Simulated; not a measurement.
# SITl, r2SCAN: a self-consistent calculation at fixed positions

Program: an electronic-structure code (development build), plane waves with its own PAW datasets. The cell is a known structure type with other elements put in, at an estimated volume. It was generated, and needn't be a real material.

## Input

Lengths are in Å, energies in eV and positions fractional. Keys for the starting density, mixing and convergence are left out.

```yaml
crystal:
  lattice:
    - [4.191038, 0.0, 0.0]
    - [-2.095519, 3.629549, 0.0]
    - [0.0, 0.0, 6.59129]
  atoms:
    - { symbol: S, position: [0.6667, 0.3333, 0.4227] }
    - { symbol: I, position: [0.3333, 0.6667, 0.7214] }
    - { symbol: Tl, position: [0.0, 0.0, 0.0] }
kpoints:
  mp_grid: { grid: [5, 5, 3], shift: [0.0, 0.0, 0.5] }
magnetization:
  spin_polarized: false
scf:
  occupations: { method: fermi_dirac }
  lower_state_search: "off"
hamiltonian:
  pseudopotentials: { kind: paw }
  xc: r2scan
basis:
  ecutwfc: 500
```

## Result

- Free energy: -19890.8645 eV per cell, -6630.2882 eV per atom (its zero depends on the PAW datasets)
- Energy extrapolated to zero smearing: -19890.7886 eV per cell
- Valence electrons: 36
- k-points at the start of the run: 24
- Spin: not polarised

Electrons near each atom are the smooth valence density's integral over a sphere (radii in Å: S 1.32, I 1.40, Tl 1.40). The spheres may overlap, only waves up to 11 Å⁻¹ are summed, and the values aren't ionic charges.

| Atom | Electrons |
|---|---|
| S 1 | 4.91 |
| I 2 | 15.01 |
| Tl 3 | 11.18 |

Long-wave Fourier components of the smooth valence density, as its integral over the cell times exp(-iG·r), in electrons:

| h k l | d, Å | Re | Im |
|---|---|---|---|
| 0 0 1 | 6.591 | 3.88 | 12.3 |
| 0 1 0 | 3.630 | 0.74 | 7.14 |
| 1 0 0 | 3.630 | 0.74 | -7.14 |
| 1 -1 0 | 3.630 | 0.73 | 7.14 |
| 0 0 2 | 3.296 | -1.00 | -1.23 |
| 0 1 1 | 3.179 | -0.65 | -3.99 |
| 0 1 -1 | 3.179 | 19.6 | 5.10 |
| 1 0 1 | 3.179 | 19.6 | -5.10 |
| 1 0 -1 | 3.179 | -0.65 | 3.99 |
| 1 -1 1 | 3.179 | -0.65 | -3.99 |
| 1 -1 -1 | 3.179 | 19.6 | 5.10 |
| 0 1 2 | 2.440 | 12.4 | -6.67 |
| 0 1 -2 | 2.440 | 5.24 | -8.27 |
| 1 0 2 | 2.440 | 5.24 | 8.27 |

This state isn't known to be the ground state.
